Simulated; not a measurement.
# Hf, a composed functional: a self-consistent calculation at fixed positions

Program: an electronic-structure code (development build), plane waves with its own PAW datasets. The system is an isolated atom, molecule or cluster in a periodic box.

## Input

Lengths are in Å, energies in eV and positions fractional. Keys for the starting density, mixing and convergence are left out.

```yaml
crystal:
  lattice:
    - [8.046332, 0.0, 0.0]
    - [0.0, 8.046332, 0.0]
    - [0.0, 0.0, 8.046332]
  atoms:
    - { symbol: Hf, position: [0.5, 0.5, 0.5], spin: 2.0 }
kpoints:
  mp_grid: { grid: [1, 1, 1], shift: [0.0, 0.0, 0.0] }
magnetization:
  spin_polarized: true
scf:
  occupations: { method: fermi_dirac }
hamiltonian:
  pseudopotentials: { kind: paw }
  xc:
    exchange: { pbe: { weight: 1.0, kappa: 1.219, mu: 0.1143 } }
    correlation: pbe
basis:
  ecutwfc: 420
```

## Result

- Free energy: -15565.7688 eV per cell, -15565.7688 eV per atom (its zero depends on the PAW datasets)
- Energy extrapolated to zero smearing: -15565.6889 eV per cell
- Valence electrons: 26
- k-points at the start of the run: 1
- Spin: collinear
- Total spin moment of the cell: about 2.0 μB

Electrons near each atom are the smooth valence density's integral over a sphere (radii in Å: Hf 1.40). The spheres may overlap, only waves up to 11 Å⁻¹ are summed, and the values aren't ionic charges. The spin moments are the program's own, from other spheres that don't overlap.

| Atom | Electrons | Spin moment, μB |
|---|---|---|
| Hf 1 | 23.67 | 2.00 |

Long-wave Fourier components of the smooth valence density, as its integral over the cell times exp(-iG·r), in electrons:

| h k l | d, Å | Re | Im |
|---|---|---|---|
| 0 0 1 | 8.046 | -24.1 | 0.00 |
| 0 1 0 | 8.046 | -24.1 | 0.00 |
| 1 0 0 | 8.046 | -24.1 | 0.00 |
| 0 1 1 | 5.690 | 22.6 | 0.00 |
| 0 1 -1 | 5.690 | 22.6 | 0.00 |
| 1 0 1 | 5.690 | 22.6 | 0.00 |
| 1 0 -1 | 5.690 | 22.6 | 0.00 |
| 1 1 0 | 5.690 | 22.6 | 0.00 |
| 1 -1 0 | 5.690 | 22.6 | 0.00 |
| 1 1 1 | 4.646 | -21.3 | 0.00 |
| 1 1 -1 | 4.646 | -21.3 | 0.00 |
| 1 -1 1 | 4.646 | -21.3 | 0.00 |
| 1 -1 -1 | 4.646 | -21.3 | 0.00 |
| 0 0 2 | 4.023 | 20.3 | 0.00 |

This state isn't known to be the ground state.
